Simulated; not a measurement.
# In2Li2O4, PBE: a self-consistent calculation at fixed positions

Program: an electronic-structure code (development build), plane waves with its own PAW datasets. The cell matches entry 1538284 of the Crystallography Open Database, at 1.049 times its volume per atom.

## Input

Lengths are in Å, energies in eV and positions fractional. Keys for the starting density, mixing and convergence are left out.

```yaml
crystal:
  lattice:
    - [0.0, 4.448461, 0.0]
    - [4.448461, 0.0, 0.0]
    - [2.224231, 2.224231, -4.749225]
  atoms:
    - { symbol: In, position: [0.0, 0.0, 0.0] }
    - { symbol: In, position: [0.75, 0.25, 0.5] }
    - { symbol: Li, position: [0.5, 0.5, 0.0] }
    - { symbol: Li, position: [0.25, 0.75, 0.5] }
    - { symbol: O, position: [0.25, 0.25, 0.5] }
    - { symbol: O, position: [0.0, 0.5, 0.0] }
    - { symbol: O, position: [0.5, 0.0, 0.0] }
    - { symbol: O, position: [0.75, 0.75, 0.5] }
kpoints:
  mp_grid: { grid: [5, 5, 4], shift: [0.5, 0.5, 0.0] }
magnetization:
  spin_polarized: false
scf:
  occupations: { method: fermi_dirac, width: 0.0516 }
  lower_state_search: "off"
hamiltonian:
  pseudopotentials: { kind: paw }
  xc: pbe
basis:
  ecutwfc: 420
```

## Result

- Free energy: -13878.0950 eV per cell, -1734.7619 eV per atom (its zero depends on the PAW datasets)
- Energy extrapolated to zero smearing: -13878.0950 eV per cell
- Valence electrons: 56
- k-points at the start of the run: 33
- Spin: not polarised

Electrons near each atom are the smooth valence density's integral over a sphere (radii in Å: In 1.40, Li 1.40, O 0.95). The spheres may overlap, only waves up to 11 Å⁻¹ are summed, and the values aren't ionic charges.

| Atom | Electrons |
|---|---|
| In 1 | 11.44 |
| In 2 | 11.44 |
| Li 3 | 2.90 |
| Li 4 | 2.90 |
| O 5 | 5.61 |
| O 6 | 5.61 |
| O 7 | 5.61 |
| O 8 | 5.61 |

Long-wave Fourier components of the smooth valence density, as its integral over the cell times exp(-iG·r), in electrons:

| h k l | d, Å | Re | Im |
|---|---|---|---|
| 0 1 0 | 4.029 | 7.00 | -7.00 |
| 0 1 1 | 4.029 | 7.00 | 7.00 |
| 1 0 0 | 4.029 | 7.00 | 7.00 |
| 1 0 1 | 4.029 | 7.00 | -7.00 |
| 1 1 0 | 2.623 | 0.45 | 0.00 |
| 1 1 2 | 2.623 | 0.45 | 0.00 |
| 1 -1 1 | 2.623 | 0.45 | 0.00 |
| 1 -1 -1 | 2.623 | 0.45 | 0.00 |
| 0 1 2 | 2.579 | 4.78 | -4.78 |
| 0 1 -1 | 2.579 | 4.78 | 4.78 |
| 1 0 2 | 2.579 | 4.78 | 4.78 |
| 1 0 -1 | 2.579 | 4.78 | -4.78 |
| 0 0 2 | 2.375 | 30.2 | 0.00 |
| 0 2 1 | 2.224 | 28.1 | 0.00 |

This state isn't known to be the ground state.
